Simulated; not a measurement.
# Ag2Hg2As2S6, PBEsol: a self-consistent calculation at fixed positions

Program: an electronic-structure code (development build), plane waves with its own PAW datasets. The cell is strained, with displaced atoms. It was generated, and needn't be a real material.

## Input

Lengths are in Å, energies in eV and positions fractional. Keys for the starting density, mixing and convergence are left out.

```yaml
crystal:
  lattice:
    - [-7.677796, -0.000904, -0.00144]
    - [-1.40233, -5.602214, 2.984157]
    - [-1.401011, 5.602162, 2.984678]
  atoms:
    - { symbol: Ag, position: [0.760059, 0.987871, 0.030355] }
    - { symbol: Ag, position: [0.252753, 0.014358, 0.983098] }
    - { symbol: Hg, position: [0.201333, 0.688445, 0.303926] }
    - { symbol: Hg, position: [0.740983, 0.324692, 0.685473] }
    - { symbol: As, position: [0.70738, 0.676286, 0.369173] }
    - { symbol: As, position: [0.205027, 0.405077, 0.684065] }
    - { symbol: S, position: [0.579664, 0.408037, 0.486454] }
    - { symbol: S, position: [0.06952, 0.453856, 0.416204] }
    - { symbol: S, position: [0.015809, 0.187106, 0.768833] }
    - { symbol: S, position: [0.499865, 0.746089, 0.185022] }
    - { symbol: S, position: [0.54887, 0.996431, 0.779641] }
    - { symbol: S, position: [0.065588, 0.760204, 0.018159] }
kpoints:
  mp_grid: { grid: [3, 4, 4], shift: [0.0, 0.0, 0.0] }
magnetization:
  spin_polarized: false
scf:
  occupations: { method: tetrahedron }
  lower_state_search: "off"
hamiltonian:
  pseudopotentials: { kind: paw }
  xc: pbesol
basis:
  ecutwfc: 420
```

## Result

- Free energy: -57316.2237 eV per cell, -4776.3520 eV per atom (its zero depends on the PAW datasets)
- Valence electrons: 144
- k-points at the start of the run: 26
- Spin: not polarised

Electrons near each atom are the smooth valence density's integral over a sphere (radii in Å: Ag 1.40, Hg 1.40, As 1.40, S 1.32). The spheres may overlap, only waves up to 11 Å⁻¹ are summed, and the values aren't ionic charges.

| Atom | Electrons |
|---|---|
| Ag 1 | 18.01 |
| Ag 2 | 18.12 |
| Hg 3 | 18.75 |
| Hg 4 | 18.84 |
| As 5 | 13.99 |
| As 6 | 14.25 |
| S 7 | 5.50 |
| S 8 | 5.40 |
| S 9 | 5.31 |
| S 10 | 5.33 |
| S 11 | 5.42 |
| S 12 | 5.64 |

Long-wave Fourier components of the smooth valence density, as the integral over the cell of the density times exp(-iG·r), in electrons:

| h k l | d, Å | Re | Im |
|---|---|---|---|
| 1 0 0 | 6.950 | 5.25 | 0.13 |
| 0 1 -1 | 5.602 | 2.69 | 4.18 |
| 0 0 1 | 5.269 | 5.53 | 2.24 |
| 0 1 0 | 5.268 | 0.77 | 5.78 |
| 1 1 0 | 5.253 | 6.18 | 1.09 |
| 1 0 1 | 5.252 | -4.60 | -5.00 |
| 1 1 -1 | 4.362 | -7.60 | 3.81 |
| 1 -1 1 | 4.361 | 3.46 | -4.48 |
| 1 0 -1 | 3.599 | 7.61 | -7.31 |
| 1 -1 0 | 3.599 | -12.8 | 5.71 |
| 2 1 0 | 3.584 | 2.49 | 15.7 |
| 2 0 1 | 3.583 | -11.2 | 12.8 |
| 2 0 0 | 3.475 | -56.1 | -28.5 |
| 1 1 1 | 3.297 | 4.77 | 0.72 |

This state isn't known to be the ground state.
